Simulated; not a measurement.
# Nb6Pb2, r2SCAN: a self-consistent calculation at fixed positions

Program: an electronic-structure code (development build), plane waves with its own PAW datasets. The cell is strained, with displaced atoms. It was generated, and needn't be a real material.

## Input

Lengths are in Å, energies in eV and positions fractional. Keys for the starting density, mixing and convergence are left out.

```yaml
crystal:
  lattice:
    - [5.175154, 0.005403, -0.003128]
    - [0.005403, 5.172101, -0.051323]
    - [-0.003128, -0.051323, 5.129792]
  atoms:
    - { symbol: Nb, position: [0.245944, 0.00307, 0.505509] }
    - { symbol: Nb, position: [0.515181, 0.754991, 0.000612] }
    - { symbol: Nb, position: [0.756038, 0.004829, 0.502418] }
    - { symbol: Nb, position: [0.486429, 0.25674, 0.000761] }
    - { symbol: Nb, position: [0.004328, 0.495358, 0.774412] }
    - { symbol: Nb, position: [0.997905, 0.483551, 0.256424] }
    - { symbol: Pb, position: [0.006352, 0.007926, 0.00311] }
    - { symbol: Pb, position: [0.50863, 0.512846, 0.490461] }
kpoints:
  mp_grid: { grid: [4, 4, 4], shift: [0.0, 0.0, 0.5] }
magnetization:
  spin_polarized: false
scf:
  occupations: { method: fermi_dirac, width: 0.043 }
  lower_state_search: "off"
hamiltonian:
  pseudopotentials: { kind: paw }
  xc: r2scan
basis:
  ecutwfc: 500
```

## Result

- Free energy: -51221.9617 eV per cell, -6402.7452 eV per atom (its zero depends on the PAW datasets)
- Energy extrapolated to zero smearing: -51221.9321 eV per cell
- Valence electrons: 106
- k-points at the start of the run: 32
- Spin: not polarised

Electrons near each atom are the smooth valence density's integral over a sphere (radii in Å: Nb 1.40, Pb 1.40). The spheres may overlap, only waves up to 11 Å⁻¹ are summed, and the values aren't ionic charges.

| Atom | Electrons |
|---|---|
| Nb 1 | 11.62 |
| Nb 2 | 11.63 |
| Nb 3 | 11.63 |
| Nb 4 | 11.65 |
| Nb 5 | 11.66 |
| Nb 6 | 11.70 |
| Pb 7 | 12.65 |
| Pb 8 | 12.60 |

Long-wave Fourier components of the smooth valence density, as its integral over the cell times exp(-iG·r), in electrons:

| h k l | d, Å | Re | Im |
|---|---|---|---|
| 1 0 0 | 5.175 | 0.76 | 0.11 |
| 0 1 0 | 5.171 | -0.07 | -1.55 |
| 0 0 1 | 5.129 | 1.21 | -0.57 |
| 0 1 -1 | 3.679 | 0.90 | -1.61 |
| 1 1 0 | 3.662 | 0.53 | -2.99 |
| 1 -1 0 | 3.654 | 3.47 | 1.62 |
| 1 0 -1 | 3.645 | 1.32 | -1.16 |
| 1 0 1 | 3.641 | 2.36 | -0.46 |
| 0 1 1 | 3.606 | -0.26 | 0.07 |
| 1 1 -1 | 3.002 | -1.69 | 0.99 |
| 1 -1 1 | 2.995 | 0.55 | -0.60 |
| 1 1 1 | 2.959 | -3.09 | -0.12 |
| 1 -1 -1 | 2.958 | -0.20 | 0.46 |
| 2 0 0 | 2.588 | 23.7 | -1.31 |

This state isn't known to be the ground state.
